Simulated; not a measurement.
# MoSr3, HSE06: a self-consistent calculation at fixed positions

Program: an electronic-structure code (development build), plane waves with its own PAW datasets. The cell is a known structure type with other elements put in, at an estimated volume. It was generated, and needn't be a real material.

## Input

Lengths are in Å, energies in eV and positions fractional. Keys for the starting density, mixing and convergence are left out.

```yaml
crystal:
  lattice:
    - [4.738828, 0.0, 0.0]
    - [0.0, 4.738828, 0.0]
    - [0.0, 0.0, 4.738828]
  atoms:
    - { symbol: Mo, position: [0.0, 0.0, 0.0], spin: 2.0 }
    - { symbol: Sr, position: [0.0, 0.5, 0.5], spin: 0.0 }
    - { symbol: Sr, position: [0.5, 0.0, 0.5], spin: 0.0 }
    - { symbol: Sr, position: [0.5, 0.5, 0.0], spin: 0.0 }
kpoints:
  mp_grid: { grid: [4, 4, 4], shift: [0, 0, 0] }
magnetization:
  spin_polarized: true
scf:
  occupations: { method: fermi_dirac, width: 0.0903 }
hamiltonian:
  pseudopotentials: { kind: paw }
  xc: hse06
basis:
  ecutwfc: 420
```

## Result

- Free energy: -15592.8514 eV per cell, -3898.2129 eV per atom (its zero depends on the PAW datasets)
- Energy extrapolated to zero smearing: -15592.7988 eV per cell
- Valence electrons: 44
- k-points at the start of the run: 10
- Spin: collinear
- Total spin moment of the cell: about 2.8 μB

Electrons near each atom are the smooth valence density's integral over a sphere (radii in Å: Mo 1.40, Sr 1.40). The spheres may overlap, only waves up to 11 Å⁻¹ are summed, and the values aren't ionic charges. The spin moments are the program's own, from other spheres that don't overlap.

| Atom | Electrons | Spin moment, μB |
|---|---|---|
| Mo 1 | 12.45 | 2.94 |
| Sr 2 | 8.24 | -0.09 |
| Sr 3 | 8.24 | -0.09 |
| Sr 4 | 8.24 | -0.09 |

Long-wave Fourier components of the smooth valence density, as its integral over the cell times exp(-iG·r), in electrons:

| h k l | d, Å | Re | Im |
|---|---|---|---|
| 0 0 1 | 4.739 | 3.92 | 0.00 |
| 0 1 0 | 4.739 | 3.92 | 0.00 |
| 1 0 0 | 4.739 | 3.92 | 0.00 |
| 0 1 1 | 3.351 | 3.39 | 0.00 |
| 0 1 -1 | 3.351 | 3.39 | 0.00 |
| 1 0 1 | 3.351 | 3.39 | 0.00 |
| 1 0 -1 | 3.351 | 3.39 | 0.00 |
| 1 1 0 | 3.351 | 3.39 | 0.00 |
| 1 -1 0 | 3.351 | 3.39 | 0.00 |
| 1 1 1 | 2.736 | 19.0 | 0.00 |
| 1 1 -1 | 2.736 | 19.0 | 0.00 |
| 1 -1 1 | 2.736 | 19.0 | 0.00 |
| 1 -1 -1 | 2.736 | 19.0 | 0.00 |
| 0 0 2 | 2.369 | 15.8 | 0.00 |

This state isn't known to be the ground state.
